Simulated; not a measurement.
# Sr2Zn2F8, a composed functional: a self-consistent calculation at fixed positions

Program: an electronic-structure code (development build), plane waves with its own PAW datasets. The cell is a known structure type with other elements put in, at an estimated volume. It was generated, and needn't be a real material.

## Input

Lengths are in Å, energies in eV and positions fractional. Keys for the starting density, mixing and convergence are left out.

```yaml
crystal:
  lattice:
    - [4.076565, 0.0, 0.0]
    - [2.038282, -7.063624, 0.0]
    - [0.0, 0.0, -5.671003]
  atoms:
    - { symbol: Sr, position: [0.85235, 0.2953, 0.53738] }
    - { symbol: Sr, position: [0.14765, 0.7047, 0.03738] }
    - { symbol: Zn, position: [0.41317, 0.17366, 0.0] }
    - { symbol: Zn, position: [0.58683, 0.82634, 0.5] }
    - { symbol: F, position: [0.3017, 0.3966, 0.7997] }
    - { symbol: F, position: [0.6983, 0.6034, 0.2997] }
    - { symbol: F, position: [0.3326, 0.3348, 0.2705] }
    - { symbol: F, position: [0.6674, 0.6652, 0.7705] }
    - { symbol: F, position: [0.4715, 0.057, 0.6759] }
    - { symbol: F, position: [0.5285, 0.943, 0.1759] }
    - { symbol: F, position: [0.9227, 0.1546, 0.9882] }
    - { symbol: F, position: [0.0773, 0.8454, 0.4882] }
kpoints:
  mp_grid: { grid: [5, 3, 3], shift: [0.0, 0.0, 0.0] }
magnetization:
  spin_polarized: false
scf:
  occupations: { method: fermi_dirac }
  lower_state_search: "off"
hamiltonian:
  pseudopotentials: { kind: paw }
  xc: { exchange: { rpbe: 0.65, rpw86: 0.35 }, correlation: vwn5 }
basis:
  ecutwfc: 420
```

## Result

- Free energy: -20530.7451 eV per cell, -1710.8954 eV per atom (its zero depends on the PAW datasets)
- Energy extrapolated to zero smearing: -20530.7451 eV per cell
- Valence electrons: 100
- k-points at the start of the run: 16
- Spin: not polarised

Electrons near each atom are the smooth valence density's integral over a sphere (radii in Å: Sr 1.40, Zn 1.40, F 0.96). The spheres may overlap, only waves up to 11 Å⁻¹ are summed, and the values aren't ionic charges.

| Atom | Electrons |
|---|---|
| Sr 1 | 7.96 |
| Sr 2 | 7.96 |
| Zn 3 | 12.01 |
| Zn 4 | 12.01 |
| F 5 | 6.77 |
| F 6 | 6.77 |
| F 7 | 6.77 |
| F 8 | 6.77 |
| F 9 | 6.79 |
| F 10 | 6.79 |
| F 11 | 6.77 |
| F 12 | 6.77 |

Long-wave Fourier components of the smooth valence density, as the integral over the cell of the density times exp(-iG·r), in electrons:

| h k l | d, Å | Re | Im |
|---|---|---|---|
| 0 1 0 | 7.064 | 8.06 | 0.00 |
| 0 1 1 | 4.422 | 4.16 | -14.6 |
| 0 1 -1 | 4.422 | -4.16 | -14.6 |
| 1 0 0 | 3.917 | -20.2 | 0.00 |
| 1 1 0 | 3.917 | -20.2 | 0.00 |
| 0 2 0 | 3.532 | -17.6 | 0.00 |
| 1 0 1 | 3.223 | 0.02 | -12.6 |
| 1 0 -1 | 3.223 | -0.02 | -12.6 |
| 1 1 1 | 3.223 | -0.02 | 12.6 |
| 1 1 -1 | 3.223 | 0.02 | 12.6 |
| 1 2 0 | 3.082 | 4.36 | 0.00 |
| 1 -1 0 | 3.082 | 4.36 | 0.00 |
| 0 2 1 | 2.998 | 5.62 | -23.7 |
| 0 2 -1 | 2.998 | -5.62 | -23.7 |

This state isn't known to be the ground state.
